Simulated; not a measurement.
# Cu2GeMnSe4, PBE: a self-consistent calculation at fixed positions

Program: an electronic-structure code (development build), plane waves with its own PAW datasets. The cell is a known structure type with other elements put in, at an estimated volume. It was generated, and needn't be a real material.

## Input

Lengths are in Å, energies in eV and positions fractional. Keys for the starting density, mixing and convergence are left out.

```yaml
crystal:
  lattice:
    - [0.0, 5.657128, 0.0]
    - [5.657128, 0.0, 0.0]
    - [2.828564, 2.828564, -5.568809]
  atoms:
    - { symbol: Cu, position: [0.25, 0.75, 0.5] }
    - { symbol: Cu, position: [0.75, 0.25, 0.5] }
    - { symbol: Ge, position: [0.5, 0.5, 0.0] }
    - { symbol: Mn, position: [0.0, 0.0, 0.0] }
    - { symbol: Se, position: [0.3794, 0.3794, 0.7526] }
    - { symbol: Se, position: [0.6206, 0.132, 0.2474] }
    - { symbol: Se, position: [0.868, 0.868, 0.7526] }
    - { symbol: Se, position: [0.132, 0.6206, 0.2474] }
kpoints:
  mp_grid: { grid: [4, 4, 3], shift: [0.5, 0.5, 0.0] }
magnetization:
  spin_polarized: false
scf:
  occupations: { method: fermi_dirac }
  lower_state_search: "off"
hamiltonian:
  pseudopotentials: { kind: paw }
  xc: pbe
basis:
  ecutwfc: 420
```

## Result

- Free energy: -43320.8477 eV per cell, -5415.1060 eV per atom (its zero depends on the PAW datasets)
- Energy extrapolated to zero smearing: -43320.7028 eV per cell
- Valence electrons: 131
- k-points at the start of the run: 16
- Spin: not polarised

Electrons near each atom are the smooth valence density's integral over a sphere (radii in Å: Cu 1.40, Ge 1.40, Mn 1.40, Se 1.40). The spheres may overlap, only waves up to 11 Å⁻¹ are summed, and the values aren't ionic charges.

| Atom | Electrons |
|---|---|
| Cu 1 | 18.49 |
| Cu 2 | 18.49 |
| Ge 3 | 13.06 |
| Mn 4 | 14.29 |
| Se 5 | 15.12 |
| Se 6 | 15.12 |
| Se 7 | 15.12 |
| Se 8 | 15.12 |

Long-wave Fourier components of the smooth valence density, as its integral over the cell times exp(-iG·r), in electrons:

| h k l | d, Å | Re | Im |
|---|---|---|---|
| 0 0 1 | 5.569 | -8.41 | 0.00 |
| 0 1 0 | 5.044 | -0.33 | 0.00 |
| 0 1 1 | 5.044 | -0.33 | 0.00 |
| 1 0 0 | 5.044 | -0.33 | 0.00 |
| 1 0 1 | 5.044 | -0.33 | 0.00 |
| 1 1 1 | 4.000 | -9.38 | 0.00 |
| 1 -1 0 | 4.000 | -9.38 | 0.00 |
| 1 1 0 | 3.249 | 51.0 | 45.6 |
| 1 1 2 | 3.249 | 51.0 | -45.6 |
| 1 -1 1 | 3.249 | 51.0 | 45.6 |
| 1 -1 -1 | 3.249 | 51.0 | -45.6 |
| 0 1 2 | 3.104 | 1.94 | 0.00 |
| 0 1 -1 | 3.104 | 1.94 | 0.00 |
| 1 0 2 | 3.104 | 1.94 | 0.00 |

This state isn't known to be the ground state.
